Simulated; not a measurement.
# Mo4Sb4, a composed functional +U: a self-consistent calculation at fixed positions

Program: an electronic-structure code (development build), plane waves with its own PAW datasets. The cell is disordered. It was generated, and needn't be a real material.

## Input

Lengths are in Å, energies in eV and positions fractional. Keys for the starting density, mixing and convergence are left out.

```yaml
crystal:
  lattice:
    - [5.831391, -0.317705, -0.234766]
    - [0.201428, 4.908266, 0.70345]
    - [0.004189, 0.350203, 5.757424]
  atoms:
    - { symbol: Mo, position: [0.951087, 0.035533, 0.179681] }
    - { symbol: Mo, position: [0.199735, 0.360088, 0.806949] }
    - { symbol: Mo, position: [0.397371, 0.894042, 0.673907] }
    - { symbol: Mo, position: [0.728141, 0.525147, 0.938602] }
    - { symbol: Sb, position: [0.849531, 0.544322, 0.476405] }
    - { symbol: Sb, position: [0.491454, 0.890038, 0.149568] }
    - { symbol: Sb, position: [0.879969, 0.006173, 0.655953] }
    - { symbol: Sb, position: [0.453453, 0.350142, 0.319626] }
kpoints:
  mp_grid: { grid: [3, 4, 3], shift: [0.0, 0.0, 0.0] }
magnetization:
  spin_polarized: false
scf:
  occupations: { method: fermi_dirac }
  lower_state_search: "off"
hamiltonian:
  pseudopotentials: { kind: paw }
  xc: { exchange: r2scan, correlation: pbe }
  hubbard:
    projectors: all-electron-ortho-atomic
    sites: [{ species: Mo, l: d, u: 3.85, j: 0.46 }]
basis:
  ecutwfc: 500
```

## Result

- Free energy: -45838.1370 eV per cell, -5729.7671 eV per atom (its zero depends on the PAW datasets)
- Energy extrapolated to zero smearing: -45838.0462 eV per cell
- Valence electrons: 116
- k-points at the start of the run: 19
- Spin: not polarised

Electrons near each atom are the smooth valence density's integral over a sphere (radii in Å: Mo 1.40, Sb 1.40). The spheres may overlap, only waves up to 11 Å⁻¹ are summed, and the values aren't ionic charges.

| Atom | Electrons |
|---|---|
| Mo 1 | 12.55 |
| Mo 2 | 12.50 |
| Mo 3 | 12.60 |
| Mo 4 | 12.62 |
| Sb 5 | 13.47 |
| Sb 6 | 13.42 |
| Sb 7 | 13.46 |
| Sb 8 | 13.40 |

Eigenvalues of the Hubbard occupation matrices (for one spin):

- Mo 1 4d: 0.20 0.41 0.53 0.76 0.80
- Mo 2 4d: 0.29 0.45 0.53 0.65 0.75
- Mo 3 4d: 0.28 0.41 0.62 0.66 0.78
- Mo 4 4d: 0.36 0.45 0.53 0.68 0.73

Long-wave Fourier components of the smooth valence density, as its integral over the cell times exp(-iG·r), in electrons:

| h k l | d, Å | Re | Im |
|---|---|---|---|
| 1 0 0 | 5.839 | -4.29 | 11.6 |
| 0 0 1 | 5.645 | -2.84 | 2.24 |
| 0 1 0 | 4.860 | 4.09 | -1.55 |
| 1 0 -1 | 4.141 | -10.3 | -12.8 |
| 0 1 1 | 4.115 | -1.27 | -1.69 |
| 1 0 1 | 3.981 | -0.28 | 8.49 |
| 1 -1 0 | 3.755 | 10.2 | 1.51 |
| 1 1 0 | 3.716 | -6.55 | -11.0 |
| 1 -1 -1 | 3.425 | 10.4 | 11.6 |
| 0 1 -1 | 3.364 | 3.42 | 1.56 |
| 1 1 1 | 3.305 | 4.80 | -15.2 |
| 1 1 -1 | 2.936 | -5.00 | -1.27 |
| 2 0 0 | 2.920 | 8.77 | 27.8 |
| 1 -1 1 | 2.895 | -4.69 | 4.03 |

This state isn't known to be the ground state.
